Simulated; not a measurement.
# UP, a composed functional: a self-consistent calculation at fixed positions

Program: an electronic-structure code (development build), plane waves with its own PAW datasets. The cell is a known structure type with other elements put in, at an estimated volume. It was generated, and needn't be a real material.

## Input

Lengths are in Å, energies in eV and positions fractional. Keys for the starting density, mixing and convergence are left out.

```yaml
crystal:
  lattice:
    - [0.0, 2.818956, 2.818956]
    - [2.818956, 0.0, 2.818956]
    - [2.818956, 2.818956, 0.0]
  atoms:
    - { symbol: U, position: [0.0, 0.0, 0.0] }
    - { symbol: P, position: [0.5, 0.5, 0.5] }
kpoints:
  mp_grid: { grid: [6, 6, 6], shift: [0.0, 0.0, 0.0] }
magnetization:
  spin_polarized: false
scf:
  occupations: { method: fermi_dirac }
  lower_state_search: standard
hamiltonian:
  pseudopotentials: { kind: paw }
  xc: { exchange: r2scan, correlation: pbesol }
basis:
  ecutwfc: 500
```

## Result

- Free energy: -14878.6768 eV per cell, -7439.3384 eV per atom (its zero depends on the PAW datasets)
- Energy extrapolated to zero smearing: -14878.5785 eV per cell
- Valence electrons: 19
- k-points at the start of the run: 112 (the crystal's symmetry wasn't imposed)
- Spin: not polarised

Electrons near each atom are the smooth valence density's integral over a sphere (radii in Å: U 1.40, P 1.39). The spheres may overlap, only waves up to 11 Å⁻¹ are summed, and the values aren't ionic charges.

| Atom | Electrons |
|---|---|
| U 1 | 10.82 |
| P 2 | 4.89 |

Long-wave Fourier components of the smooth valence density, as the integral over the cell of the density times exp(-iG·r), in electrons:

| h k l | d, Å | Re | Im |
|---|---|---|---|
| 0 0 1 | 3.255 | 3.94 | 0.00 |
| 0 1 0 | 3.255 | 3.95 | 0.00 |
| 1 0 0 | 3.255 | 3.94 | 0.00 |
| 1 1 1 | 3.255 | 3.94 | 0.00 |
| 0 1 1 | 2.819 | 6.40 | 0.00 |
| 1 0 1 | 2.819 | 6.40 | 0.00 |
| 1 1 0 | 2.819 | 6.40 | 0.00 |
| 0 1 -1 | 1.993 | 2.28 | 0.00 |
| 1 0 -1 | 1.993 | 2.31 | 0.00 |
| 1 1 2 | 1.993 | 2.31 | 0.00 |
| 1 2 1 | 1.993 | 2.28 | 0.00 |
| 1 -1 0 | 1.993 | 2.28 | 0.00 |
| 2 1 1 | 1.993 | 2.31 | 0.00 |
| 0 1 2 | 1.700 | 1.08 | 0.00 |

This state isn't known to be the ground state.
